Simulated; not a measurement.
# C4Mo8, PBE with spin-orbit coupling: a self-consistent calculation at fixed positions

Program: an electronic-structure code (development build), plane waves with its own PAW datasets. The cell is strained, with displaced atoms. It was generated, and needn't be a real material.

## Input

Lengths are in Å, energies in eV and positions fractional. Keys for the starting density, mixing and convergence are left out.

```yaml
crystal:
  lattice:
    - [4.77228, -0.069899, -0.022553]
    - [-0.088942, 6.052608, -0.018007]
    - [-0.024815, -0.015571, 5.281596]
  atoms:
    - { symbol: C, position: [0.009585, 0.37397, 0.243346] }
    - { symbol: C, position: [0.503649, 0.12843, 0.74789] }
    - { symbol: C, position: [0.002135, 0.634018, 0.755378] }
    - { symbol: C, position: [0.503325, 0.871838, 0.242251] }
    - { symbol: Mo, position: [0.240277, 0.122076, 0.078681] }
    - { symbol: Mo, position: [0.263495, 0.378986, 0.584602] }
    - { symbol: Mo, position: [0.754914, 0.378307, 0.919934] }
    - { symbol: Mo, position: [0.768217, 0.126541, 0.426987] }
    - { symbol: Mo, position: [0.761676, 0.874997, 0.925623] }
    - { symbol: Mo, position: [0.747082, 0.62094, 0.417481] }
    - { symbol: Mo, position: [0.252575, 0.628367, 0.077226] }
    - { symbol: Mo, position: [0.236233, 0.86998, 0.573487] }
kpoints:
  mp_grid: { grid: [4, 3, 4], shift: [0.0, 0.0, 0.0] }
magnetization:
  noncollinear: true
  spin_orbit: true
scf:
  occupations: { method: fermi_dirac }
hamiltonian:
  pseudopotentials: { kind: paw_fr }
  xc: pbe
basis:
  ecutwfc: 420
```

## Result

- Free energy: -40662.6611 eV per cell, -3388.5551 eV per atom (its zero depends on the PAW datasets)
- Energy extrapolated to zero smearing: -40662.5364 eV per cell
- Valence electrons: 128
- k-points at the start of the run: 26
- Spin: spinor wavefunctions, with every site's spin moment under 0.01 μB

Electrons near each atom are the smooth valence density's integral over a sphere (radii in Å: C 1.06, Mo 1.40). The spheres may overlap, only waves up to 11 Å⁻¹ are summed, and the values aren't ionic charges.

| Atom | Electrons |
|---|---|
| C 1 | 4.19 |
| C 2 | 4.12 |
| C 3 | 4.24 |
| C 4 | 4.16 |
| Mo 5 | 12.89 |
| Mo 6 | 12.87 |
| Mo 7 | 12.99 |
| Mo 8 | 12.90 |
| Mo 9 | 12.94 |
| Mo 10 | 12.87 |
| Mo 11 | 13.05 |
| Mo 12 | 12.94 |

Long-wave Fourier components of the smooth valence density, as its integral over the cell times exp(-iG·r), in electrons:

| h k l | d, Å | Re | Im |
|---|---|---|---|
| 0 1 0 | 6.051 | -0.56 | 0.81 |
| 0 0 1 | 5.281 | 0.51 | 0.07 |
| 1 0 0 | 4.771 | 2.70 | -0.10 |
| 0 1 -1 | 3.991 | -0.43 | 0.98 |
| 0 1 1 | 3.967 | 0.92 | -0.03 |
| 1 -1 0 | 3.801 | -5.53 | -0.22 |
| 1 1 0 | 3.694 | -4.16 | 0.07 |
| 1 0 -1 | 3.557 | 0.51 | 0.12 |
| 1 0 1 | 3.523 | 0.47 | -0.22 |
| 1 -1 -1 | 3.091 | -7.67 | 0.44 |
| 1 -1 1 | 3.079 | 6.91 | 0.07 |
| 1 1 -1 | 3.043 | 6.79 | -1.07 |
| 0 2 0 | 3.025 | -0.07 | 0.01 |
| 1 1 1 | 3.011 | -10.3 | -0.29 |

This state isn't known to be the ground state.
